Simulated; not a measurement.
# Cr2Mn2F10, PBE: a self-consistent calculation at fixed positions

Program: an electronic-structure code (development build), plane waves with its own PAW datasets. The cell is strained, with displaced atoms. It was generated, and needn't be a real material.

## Input

Lengths are in Å, energies in eV and positions fractional. Keys for the starting density, mixing and convergence are left out.

```yaml
crystal:
  lattice:
    - [4.527536, 3.277512, -0.107789]
    - [4.474152, -3.202363, -0.109987]
    - [3.389025, 0.024596, -7.051435]
  atoms:
    - { symbol: Cr, position: [0.984288, 0.027745, 0.978742] }
    - { symbol: Cr, position: [0.029725, 0.987668, 0.483139] }
    - { symbol: Mn, position: [0.481096, 0.494933, 0.757886] }
    - { symbol: Mn, position: [0.483011, 0.490178, 0.243526] }
    - { symbol: F, position: [0.869076, 0.119355, 0.754327] }
    - { symbol: F, position: [0.073938, 0.887748, 0.267368] }
    - { symbol: F, position: [0.748628, 0.31713, 0.034084] }
    - { symbol: F, position: [0.662601, 0.250614, 0.482853] }
    - { symbol: F, position: [0.268055, 0.670329, 0.965825] }
    - { symbol: F, position: [0.332977, 0.758255, 0.508603] }
    - { symbol: F, position: [0.254363, 0.236244, 0.893845] }
    - { symbol: F, position: [0.783552, 0.723029, 0.594292] }
    - { symbol: F, position: [0.682781, 0.805076, 0.110155] }
    - { symbol: F, position: [0.219396, 0.30989, 0.399205] }
kpoints:
  mp_grid: { grid: [4, 4, 3], shift: [0.0, 0.0, 0.5] }
magnetization:
  spin_polarized: false
scf:
  occupations: { method: fermi_dirac }
  lower_state_search: "off"
hamiltonian:
  pseudopotentials: { kind: paw }
  xc: pbe
basis:
  ecutwfc: 420
```

## Result

- Free energy: -22631.7873 eV per cell, -1616.5562 eV per atom (its zero depends on the PAW datasets)
- Energy extrapolated to zero smearing: -22631.2418 eV per cell
- Valence electrons: 128
- k-points at the start of the run: 26
- Spin: not polarised

Electrons near each atom are the smooth valence density's integral over a sphere (radii in Å: Cr 1.40, Mn 1.40, F 0.96). The spheres may overlap, only waves up to 11 Å⁻¹ are summed, and the values aren't ionic charges.

| Atom | Electrons |
|---|---|
| Cr 1 | 13.73 |
| Cr 2 | 13.73 |
| Mn 3 | 14.10 |
| Mn 4 | 14.28 |
| F 5 | 6.68 |
| F 6 | 6.69 |
| F 7 | 6.73 |
| F 8 | 6.64 |
| F 9 | 6.67 |
| F 10 | 6.71 |
| F 11 | 6.69 |
| F 12 | 6.65 |
| F 13 | 6.65 |
| F 14 | 6.70 |

Long-wave Fourier components of the smooth valence density, as its integral over the cell times exp(-iG·r), in electrons:

| h k l | d, Å | Re | Im |
|---|---|---|---|
| 0 0 1 | 6.967 | -0.21 | -0.34 |
| 1 0 0 | 5.078 | 0.29 | -2.52 |
| 0 1 0 | 5.002 | 1.18 | -2.67 |
| 1 0 1 | 4.814 | -3.70 | 3.61 |
| 0 1 1 | 4.755 | 3.09 | -4.68 |
| 1 1 1 | 4.461 | 2.90 | -0.91 |
| 1 1 0 | 4.009 | 53.5 | 3.95 |
| 1 0 -1 | 3.637 | 3.36 | 2.04 |
| 0 1 -1 | 3.606 | -7.69 | -3.81 |
| 1 1 2 | 3.547 | -4.37 | -0.01 |
| 0 0 2 | 3.484 | 14.3 | 7.29 |
| 1 0 2 | 3.357 | 50.4 | 7.12 |
| 0 1 2 | 3.339 | 45.6 | 3.32 |
| 1 -1 0 | 3.240 | 42.2 | 6.70 |

This state isn't known to be the ground state.
